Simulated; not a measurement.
# B4COCl6, PBE: a self-consistent calculation at fixed positions

Program: an electronic-structure code (development build), plane waves with its own PAW datasets. The cell is a slab in vacuum. It was generated, and needn't be a real material.

## Input

Lengths are in Å, energies in eV and positions fractional. Keys for the starting density, mixing and convergence are left out.

```yaml
crystal:
  lattice:
    - [6.999055, 0.0, 0.0]
    - [-2.008663, 6.616301, 0.0]
    - [0.0, 0.0, 16.237799]
  atoms:
    - { symbol: B, position: [0.043843, 0.07182, 0.200658] }
    - { symbol: B, position: [0.181051, 0.188058, 0.125226] }
    - { symbol: B, position: [0.803923, 0.076635, 0.21438] }
    - { symbol: B, position: [0.045065, 0.829108, 0.210856] }
    - { symbol: C, position: [0.13566, 0.178712, 0.275853] }
    - { symbol: O, position: [0.230443, 0.278341, 0.325789] }
    - { symbol: Cl, position: [0.092317, 0.08816, 0.024694] }
    - { symbol: Cl, position: [0.606787, 0.953434, 0.146059] }
    - { symbol: Cl, position: [0.937862, 0.651093, 0.142377] }
    - { symbol: Cl, position: [0.365453, 0.397061, 0.120911] }
    - { symbol: Cl, position: [0.712932, 0.216502, 0.284059] }
    - { symbol: Cl, position: [0.159897, 0.766211, 0.281335] }
kpoints:
  mp_grid: { grid: [3, 3, 1], shift: [0.0, 0.5, 0.0] }
magnetization:
  spin_polarized: false
scf:
  occupations: { method: fermi_dirac }
  lower_state_search: "off"
hamiltonian:
  pseudopotentials: { kind: paw }
  xc: pbe
basis:
  ecutwfc: 420
```

## Result

- Free energy: -7923.1474 eV per cell, -660.2623 eV per atom (its zero depends on the PAW datasets)
- Energy extrapolated to zero smearing: -7923.1474 eV per cell
- Valence electrons: 64
- k-points at the start of the run: 5
- Spin: not polarised

Electrons near each atom are the smooth valence density's integral over a sphere (radii in Å: B 1.15, C 1.06, O 0.95, Cl 1.28). The spheres may overlap, only waves up to 11 Å⁻¹ are summed, and the values aren't ionic charges.

| Atom | Electrons |
|---|---|
| B 1 | 3.99 |
| B 2 | 3.56 |
| B 3 | 3.31 |
| B 4 | 4.06 |
| C 5 | 5.04 |
| O 6 | 5.98 |
| Cl 7 | 6.30 |
| Cl 8 | 6.33 |
| Cl 9 | 6.44 |
| Cl 10 | 6.45 |
| Cl 11 | 6.38 |
| Cl 12 | 6.60 |

Long-wave Fourier components of the smooth valence density, as its integral over the cell times exp(-iG·r), in electrons:

| h k l | d, Å | Re | Im |
|---|---|---|---|
| 0 0 1 | 16.238 | 18.4 | -49.4 |
| 0 0 2 | 8.119 | -21.9 | -16.3 |
| 1 0 0 | 6.697 | 13.5 | -10.5 |
| 0 1 0 | 6.616 | 11.6 | -11.1 |
| 1 0 1 | 6.191 | -2.24 | -10.8 |
| 1 0 -1 | 6.191 | 10.1 | 7.81 |
| 0 1 1 | 6.127 | -2.39 | -7.85 |
| 0 1 -1 | 6.127 | 12.0 | 7.53 |
| 1 -1 0 | 5.588 | 9.78 | -0.51 |
| 0 0 3 | 5.413 | -2.01 | 4.69 |
| 1 -1 1 | 5.284 | 7.72 | -2.89 |
| 1 -1 -1 | 5.284 | 8.96 | 2.97 |
| 1 0 2 | 5.166 | -0.78 | -0.90 |
| 1 0 -2 | 5.166 | -7.30 | -0.07 |

This state isn't known to be the ground state.
